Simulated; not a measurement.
# TlCs2F6Bi, PBE: a self-consistent calculation at fixed positions

Program: an electronic-structure code (development build), plane waves with its own PAW datasets. The cell is strained, with displaced atoms. It was generated, and needn't be a real material.

## Input

Lengths are in Å, energies in eV and positions fractional. Keys for the starting density, mixing and convergence are left out.

```yaml
crystal:
  lattice:
    - [-0.046287, 4.876047, 5.013043]
    - [4.88413, -0.152947, 5.119703]
    - [4.762588, 4.861166, -0.031406]
  atoms:
    - { symbol: Tl, position: [0.471157, 0.4922, 0.53759] }
    - { symbol: Cs, position: [0.270901, 0.229948, 0.245313] }
    - { symbol: Cs, position: [0.748458, 0.780827, 0.726632] }
    - { symbol: F, position: [0.77172, 0.230746, 0.23667] }
    - { symbol: F, position: [0.153724, 0.804786, 0.282713] }
    - { symbol: F, position: [0.220498, 0.765191, 0.804334] }
    - { symbol: F, position: [0.756893, 0.254064, 0.799027] }
    - { symbol: F, position: [0.234214, 0.249171, 0.772586] }
    - { symbol: F, position: [0.78016, 0.809128, 0.219826] }
    - { symbol: Bi, position: [0.041686, 0.998231, 0.964738] }
kpoints:
  mp_grid: { grid: [3, 3, 3], shift: [0.5, 0.0, 0.0] }
magnetization:
  spin_polarized: false
scf:
  occupations: { method: fermi_dirac }
  lower_state_search: "off"
hamiltonian:
  pseudopotentials: { kind: paw }
  xc: pbe
basis:
  ecutwfc: 420
```

## Result

- Free energy: -40039.0033 eV per cell, -4003.9003 eV per atom (its zero depends on the PAW datasets)
- Energy extrapolated to zero smearing: -40039.0033 eV per cell
- Valence electrons: 88
- k-points at the start of the run: 14
- Spin: not polarised

Electrons near each atom are the smooth valence density's integral over a sphere (radii in Å: Tl 1.40, Cs 1.40, F 0.96, Bi 1.40). The spheres may overlap, only waves up to 11 Å⁻¹ are summed, and the values aren't ionic charges.

| Atom | Electrons |
|---|---|
| Tl 1 | 11.15 |
| Cs 2 | 6.67 |
| Cs 3 | 6.68 |
| F 4 | 6.65 |
| F 5 | 6.67 |
| F 6 | 6.78 |
| F 7 | 6.66 |
| F 8 | 6.68 |
| F 9 | 6.65 |
| Bi 10 | 12.84 |

Long-wave Fourier components of the smooth valence density, as its integral over the cell times exp(-iG·r), in electrons:

| h k l | d, Å | Re | Im |
|---|---|---|---|
| 0 1 0 | 5.869 | 9.43 | -1.38 |
| 1 0 0 | 5.707 | 8.41 | -3.54 |
| 0 0 1 | 5.676 | 6.26 | 4.31 |
| 1 1 1 | 5.631 | 8.06 | -1.48 |
| 1 1 0 | 5.080 | 23.2 | 5.10 |
| 1 0 1 | 4.941 | 23.7 | -3.22 |
| 0 1 1 | 4.844 | 21.6 | -6.18 |
| 0 1 -1 | 3.591 | 13.7 | 2.50 |
| 1 2 1 | 3.531 | 14.3 | 0.85 |
| 1 -1 0 | 3.519 | 15.2 | -4.76 |
| 2 1 1 | 3.495 | 15.0 | -0.97 |
| 1 0 -1 | 3.481 | 10.5 | 2.90 |
| 1 1 2 | 3.402 | 14.2 | 5.29 |
| 1 2 0 | 3.088 | -5.19 | -1.45 |

This state isn't known to be the ground state.
